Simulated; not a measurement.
# Sr2MgH6B2, revPBE: a self-consistent calculation at fixed positions

Program: an electronic-structure code (development build), plane waves with its own PAW datasets. The cell is a known structure type with other elements put in, then strained and with its atoms displaced. It was generated, and needn't be a real material.

## Input

Lengths are in Å, energies in eV and positions fractional. Keys for the starting density, mixing and convergence are left out.

```yaml
crystal:
  lattice:
    - [-0.073424, 5.179178, -0.013705]
    - [4.449596, -2.653975, -0.080556]
    - [2.962089, -0.027483, -5.277231]
  atoms:
    - { symbol: Sr, position: [0.287998, 0.560886, 0.177994] }
    - { symbol: Sr, position: [0.71665, 0.396793, 0.802077] }
    - { symbol: Mg, position: [0.503566, 0.015119, 0.484044] }
    - { symbol: H, position: [0.760546, 0.973345, 0.760795] }
    - { symbol: H, position: [0.781861, 0.042047, 0.22833] }
    - { symbol: H, position: [0.252706, 0.050437, 0.233364] }
    - { symbol: H, position: [0.223307, 0.947864, 0.779595] }
    - { symbol: H, position: [0.226348, 0.482779, 0.658257] }
    - { symbol: H, position: [0.752684, 0.535468, 0.346542] }
    - { symbol: B, position: [0.042826, 0.123716, 0.74552] }
    - { symbol: B, position: [0.919815, 0.842714, 0.257029] }
kpoints:
  mp_grid: { grid: [4, 5, 4], shift: [0.0, 0.0, 0.0] }
magnetization:
  spin_polarized: false
scf:
  occupations: { method: fermi_dirac }
  lower_state_search: "off"
hamiltonian:
  pseudopotentials: { kind: paw }
  xc: revpbe
basis:
  ecutwfc: 420
```

## Result

- Free energy: -9429.3751 eV per cell, -857.2159 eV per atom (its zero depends on the PAW datasets)
- Energy extrapolated to zero smearing: -9429.3185 eV per cell
- Valence electrons: 42
- k-points at the start of the run: 42
- Spin: not polarised

Electrons near each atom are the smooth valence density's integral over a sphere (radii in Å: Sr 1.40, Mg 1.40, H 0.66, B 1.15). The spheres may overlap, only waves up to 11 Å⁻¹ are summed, and the values aren't ionic charges.

| Atom | Electrons |
|---|---|
| Sr 1 | 8.14 |
| Sr 2 | 8.17 |
| Mg 3 | 9.14 |
| H 4 | 0.79 |
| H 5 | 0.67 |
| H 6 | 0.68 |
| H 7 | 0.65 |
| H 8 | 0.70 |
| H 9 | 0.82 |
| B 10 | 2.87 |
| B 11 | 2.92 |

Long-wave Fourier components of the smooth valence density, as its integral over the cell times exp(-iG·r), in electrons:

| h k l | d, Å | Re | Im |
|---|---|---|---|
| 0 0 1 | 5.218 | -3.71 | -0.49 |
| 1 -1 0 | 4.337 | -7.81 | 0.01 |
| 0 1 1 | 4.272 | -2.89 | 0.53 |
| 1 0 0 | 4.226 | -6.64 | 0.69 |
| 1 -1 -1 | 3.927 | -1.00 | 2.60 |
| 1 0 1 | 3.871 | -1.37 | 0.26 |
| 0 1 0 | 3.804 | 1.61 | -1.86 |
| 0 1 2 | 2.962 | 11.2 | 2.93 |
| 1 -1 1 | 2.949 | 11.3 | 0.24 |
| 1 0 -1 | 2.902 | 11.8 | -1.71 |
| 0 0 2 | 2.609 | -3.87 | 0.67 |
| 1 -2 -1 | 2.589 | 14.5 | -2.03 |
| 2 -1 0 | 2.589 | 15.2 | -0.26 |
| 1 -1 -2 | 2.582 | -13.1 | 1.55 |

This state isn't known to be the ground state.
